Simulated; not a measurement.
# TlCoF4, a composed functional: a self-consistent calculation at fixed positions

Program: an electronic-structure code (development build), plane waves with its own PAW datasets. The cell is a known structure type with other elements put in, at an estimated volume. It was generated, and needn't be a real material.

## Input

Lengths are in Å, energies in eV and positions fractional. Keys for the starting density, mixing and convergence are left out.

```yaml
crystal:
  lattice:
    - [3.52336759, 0.0, 0.0]
    - [0.0, 3.52336759, 0.0]
    - [0.0, 0.0, 6.20291984]
  atoms:
    - { symbol: Tl, position: [0.0, 0.0, 0.0] }
    - { symbol: Co, position: [0.5, 0.5, 0.5], spin: 3.0 }
    - { symbol: F, position: [0.5, 0.0, 0.5] }
    - { symbol: F, position: [0.0, 0.5, 0.5] }
    - { symbol: F, position: [0.5, 0.5, 0.21] }
    - { symbol: F, position: [0.5, 0.5, 0.79] }
kpoints:
  mp_grid: { grid: [5, 5, 3], shift: [0, 0, 0] }
magnetization:
  spin_polarized: true
scf:
  occupations: { method: fermi_dirac }
hamiltonian:
  pseudopotentials: { kind: paw }
  xc:
    exchange: pbe
    correlation: pbe
    exx: { coeff: 0.41, omega: 0.233 }
basis:
  ecutwfc: 420
```

## Result

- Free energy: -19806.2625 eV per cell, -3301.0437 eV per atom (its zero depends on the PAW datasets)
- Energy extrapolated to zero smearing: -19806.2625 eV per cell
- Valence electrons: 58
- k-points at the start of the run: 12
- Spin: collinear
- Total spin moment of the cell: about 4.0 μB

Electrons near each atom are the smooth valence density's integral over a sphere (radii in Å: Tl 1.40, Co 1.39, F 0.96). The spheres may overlap, only waves up to 11 Å⁻¹ are summed, and the values aren't ionic charges. The spin moments are the program's own, from other spheres that don't overlap.

| Atom | Electrons | Spin moment, μB |
|---|---|---|
| Tl 1 | 11.10 | 0.00 |
| Co 2 | 18.97 | 3.23 |
| F 3 | 6.96 | 0.14 |
| F 4 | 6.96 | 0.14 |
| F 5 | 6.82 | 0.12 |
| F 6 | 6.82 | 0.12 |

Long-wave Fourier components of the smooth valence density, as its integral over the cell times exp(-iG·r), in electrons:

| h k l | d, Å | Re | Im |
|---|---|---|---|
| 0 0 1 | 6.203 | -14.5 | 0.00 |
| 0 1 0 | 3.523 | -16.9 | 0.00 |
| 1 0 0 | 3.523 | -16.9 | 0.00 |
| 0 0 2 | 3.102 | 21.0 | 0.00 |
| 0 1 1 | 3.064 | 16.6 | 0.00 |
| 0 1 -1 | 3.064 | 16.6 | 0.00 |
| 1 0 1 | 3.064 | 16.6 | 0.00 |
| 1 0 -1 | 3.064 | 16.6 | 0.00 |
| 1 1 0 | 2.491 | 16.5 | 0.00 |
| 1 -1 0 | 2.491 | 16.5 | 0.00 |
| 0 1 2 | 2.328 | 2.71 | 0.00 |
| 0 1 -2 | 2.328 | 2.71 | 0.00 |
| 1 0 2 | 2.328 | 2.71 | 0.00 |
| 1 0 -2 | 2.328 | 2.71 | 0.00 |

This state isn't known to be the ground state.
